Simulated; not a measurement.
# CrKP2S6, PBE: a self-consistent calculation at fixed positions

Program: an electronic-structure code (development build), plane waves with its own PAW datasets. The cell is a crystal's, with a point defect. It was generated, and needn't be a real material.

## Input

Lengths are in Å, energies in eV and positions fractional. Keys for the starting density, mixing and convergence are left out.

```yaml
crystal:
  lattice:
    - [4.336424, 4.971974, 0.023799]
    - [4.327381, -4.96394, 0.177785]
    - [0.74295, 0.101142, -6.477827]
  atoms:
    - { symbol: Cr, position: [0.510621, 0.502701, 0.991436], spin: 3.0 }
    - { symbol: K, position: [0.089023, 0.901885, 0.497395] }
    - { symbol: P, position: [0.043738, 0.358799, 0.926165] }
    - { symbol: P, position: [0.642016, 0.963955, 0.081305] }
    - { symbol: S, position: [0.824171, 0.486098, 0.754267] }
    - { symbol: S, position: [0.531834, 0.183195, 0.229677] }
    - { symbol: S, position: [0.510478, 0.851535, 0.816086] }
    - { symbol: S, position: [0.139917, 0.485965, 0.187149] }
    - { symbol: S, position: [0.323153, 0.366402, 0.710978] }
    - { symbol: S, position: [0.988772, 0.019398, 0.993801] }
kpoints:
  mp_grid: { grid: [3, 3, 3], shift: [0.0, 0.0, 0.0] }
magnetization:
  spin_polarized: true
scf:
  occupations: { method: fermi_dirac }
hamiltonian:
  pseudopotentials: { kind: paw }
  xc: pbe
total_charge: -2
basis:
  ecutwfc: 420
```

## Result

- Free energy: -11833.9876 eV per cell, -1183.3988 eV per atom (its zero depends on the PAW datasets)
- Energy extrapolated to zero smearing: -11833.9183 eV per cell
- Valence electrons: 71
- k-points at the start of the run: 14
- Spin: collinear
- Total spin moment of the cell: about 3.7 μB

Electrons near each atom are the smooth valence density's integral over a sphere (radii in Å: Cr 1.40, K 1.40, P 1.39, S 1.32). The spheres may overlap, only waves up to 11 Å⁻¹ are summed, and the values aren't ionic charges. The spin moments are the program's own, from other spheres that don't overlap.

| Atom | Electrons | Spin moment, μB |
|---|---|---|
| Cr 1 | 13.13 | 3.29 |
| K 2 | 7.81 | 0.00 |
| P 3 | 5.15 | -0.05 |
| P 4 | 5.12 | 0.01 |
| S 5 | 5.42 | -0.07 |
| S 6 | 5.58 | -0.01 |
| S 7 | 5.44 | -0.01 |
| S 8 | 5.49 | -0.03 |
| S 9 | 5.39 | 0.02 |
| S 10 | 5.40 | -0.04 |

Long-wave Fourier components of the smooth valence density, as its integral over the cell times exp(-iG·r), in electrons:

| h k l | d, Å | Re | Im |
|---|---|---|---|
| 0 1 0 | 6.519 | -8.49 | -3.40 |
| 1 0 0 | 6.510 | -6.71 | -3.40 |
| 0 0 1 | 6.491 | 20.7 | 5.57 |
| 1 -1 0 | 4.966 | 10.4 | 1.18 |
| 1 0 1 | 4.816 | -13.8 | 5.64 |
| 0 1 1 | 4.715 | -14.0 | -9.61 |
| 0 1 -1 | 4.493 | -9.12 | 1.37 |
| 1 0 -1 | 4.405 | -11.5 | 6.24 |
| 1 1 0 | 4.315 | 7.34 | 3.11 |
| 1 -1 1 | 4.005 | 6.70 | 16.6 |
| 1 -1 -1 | 3.886 | 8.16 | 7.03 |
| 1 1 1 | 3.754 | 12.8 | -2.80 |
| 1 1 -1 | 3.452 | -5.61 | -1.02 |
| 0 2 0 | 3.260 | 18.6 | 11.5 |

This state isn't known to be the ground state.
